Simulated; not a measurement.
# Ba12Ti4O4, PBE +U: a self-consistent calculation at fixed positions

Program: an electronic-structure code (development build), plane waves with its own PAW datasets. The cell is a known structure type with other elements put in, at an estimated volume. It was generated, and needn't be a real material.

## Input

Lengths are in Å, energies in eV and positions fractional. Keys for the starting density, mixing and convergence are left out.

```yaml
crystal:
  lattice:
    - [0.0, 7.53277915, 0.0]
    - [15.06555829, 0.0, 0.0]
    - [3.76638907, 3.76638907, -5.3267226]
  atoms:
    - { symbol: Ba, position: [0.25, 0.11389, 0.5] }
    - { symbol: Ba, position: [0.25, 0.61389, 0.5] }
    - { symbol: Ba, position: [0.75, 0.38611, 0.5] }
    - { symbol: Ba, position: [0.75, 0.88611, 0.5] }
    - { symbol: Ba, position: [0.26133, 0.130665, 0.97734] }
    - { symbol: Ba, position: [0.26133, 0.630665, 0.97734] }
    - { symbol: Ba, position: [0.23867, 0.369335, 0.02266] }
    - { symbol: Ba, position: [0.23867, 0.869335, 0.02266] }
    - { symbol: Ba, position: [0.73867, 0.369335, 0.02266] }
    - { symbol: Ba, position: [0.73867, 0.869335, 0.02266] }
    - { symbol: Ba, position: [0.76133, 0.130665, 0.97734] }
    - { symbol: Ba, position: [0.76133, 0.630665, 0.97734] }
    - { symbol: Ti, position: [0.25, 0.37505, 0.5], spin: 1.0 }
    - { symbol: Ti, position: [0.25, 0.87505, 0.5], spin: 1.0 }
    - { symbol: Ti, position: [0.75, 0.12495, 0.5], spin: 1.0 }
    - { symbol: Ti, position: [0.75, 0.62495, 0.5], spin: 1.0 }
    - { symbol: O, position: [0.0, 0.0, 0.0] }
    - { symbol: O, position: [0.0, 0.5, 0.0] }
    - { symbol: O, position: [0.5, 0.25, 0.0] }
    - { symbol: O, position: [0.5, 0.75, 0.0] }
kpoints:
  mp_grid: { grid: [3, 2, 4], shift: [0.5, 0.0, 0.5] }
magnetization:
  spin_polarized: true
scf:
  occupations: { method: methfessel_paxton, width: 0.0546 }
  lower_state_search: full
hamiltonian:
  pseudopotentials: { kind: paw }
  xc: pbe
  hubbard:
    projectors: all-electron-ortho-atomic
    sites: [{ species: Ti, l: d, u_eff: 3.25 }]
basis:
  ecutwfc: 420
```

## Result

- Free energy: -83658.7609 eV per cell, -4182.9380 eV per atom (its zero depends on the PAW datasets)
- Energy extrapolated to zero smearing: -83658.7616 eV per cell
- Valence electrons: 192
- k-points at the start of the run: 12 (the crystal's symmetry wasn't imposed)
- Spin: collinear
- Total spin moment of the cell: about 0.0 μB

Electrons near each atom are the smooth valence density's integral over a sphere (radii in Å: Ba 1.40, Ti 1.40, O 0.95). The spheres may overlap, only waves up to 11 Å⁻¹ are summed, and the values aren't ionic charges. The spin moments are the program's own, from other spheres that don't overlap.

| Atom | Electrons | Spin moment, μB |
|---|---|---|
| Ba 1 | 7.45 | -0.04 |
| Ba 2 | 7.45 | 0.04 |
| Ba 3 | 7.45 | 0.04 |
| Ba 4 | 7.45 | -0.04 |
| Ba 5 | 7.44 | -0.03 |
| Ba 6 | 7.44 | 0.03 |
| Ba 7 | 7.44 | 0.03 |
| Ba 8 | 7.44 | -0.03 |
| Ba 9 | 7.44 | 0.03 |
| Ba 10 | 7.44 | -0.03 |
| Ba 11 | 7.44 | -0.03 |
| Ba 12 | 7.44 | 0.03 |
| Ti 13 | 10.61 | 2.48 |
| Ti 14 | 10.61 | -2.48 |
| Ti 15 | 10.61 | -2.48 |
| Ti 16 | 10.61 | 2.48 |
| O 17 | 5.63 | 0.00 |
| O 18 | 5.63 | 0.00 |
| O 19 | 5.63 | 0.00 |
| O 20 | 5.63 | 0.00 |

Long-wave Fourier components of the smooth valence density, as its integral over the cell times exp(-iG·r), in electrons:

| h k l | d, Å | Re | Im |
|---|---|---|---|
| 0 2 0 | 6.151 | -0.09 | 0.00 |
| 0 2 1 | 6.151 | 0.06 | 0.00 |
| 0 0 1 | 5.327 | 8.74 | 0.00 |
| 1 -2 0 | 5.327 | 9.06 | 0.00 |
| 1 2 1 | 5.327 | 9.04 | 0.00 |
| 1 2 0 | 3.767 | 35.4 | 0.00 |
| 1 -2 -1 | 3.767 | 35.5 | 0.00 |
| 1 -2 1 | 3.767 | 35.3 | 0.00 |
| 1 2 2 | 3.767 | 35.6 | 0.00 |
| 2 0 1 | 3.766 | 35.3 | 0.00 |
| 0 4 1 | 3.766 | 34.5 | 0.00 |
| 0 2 -1 | 3.212 | -8.62 | 0.00 |
| 0 2 2 | 3.212 | 8.57 | 0.00 |
| 1 0 2 | 3.212 | 0.02 | 0.00 |

This state isn't known to be the ground state.
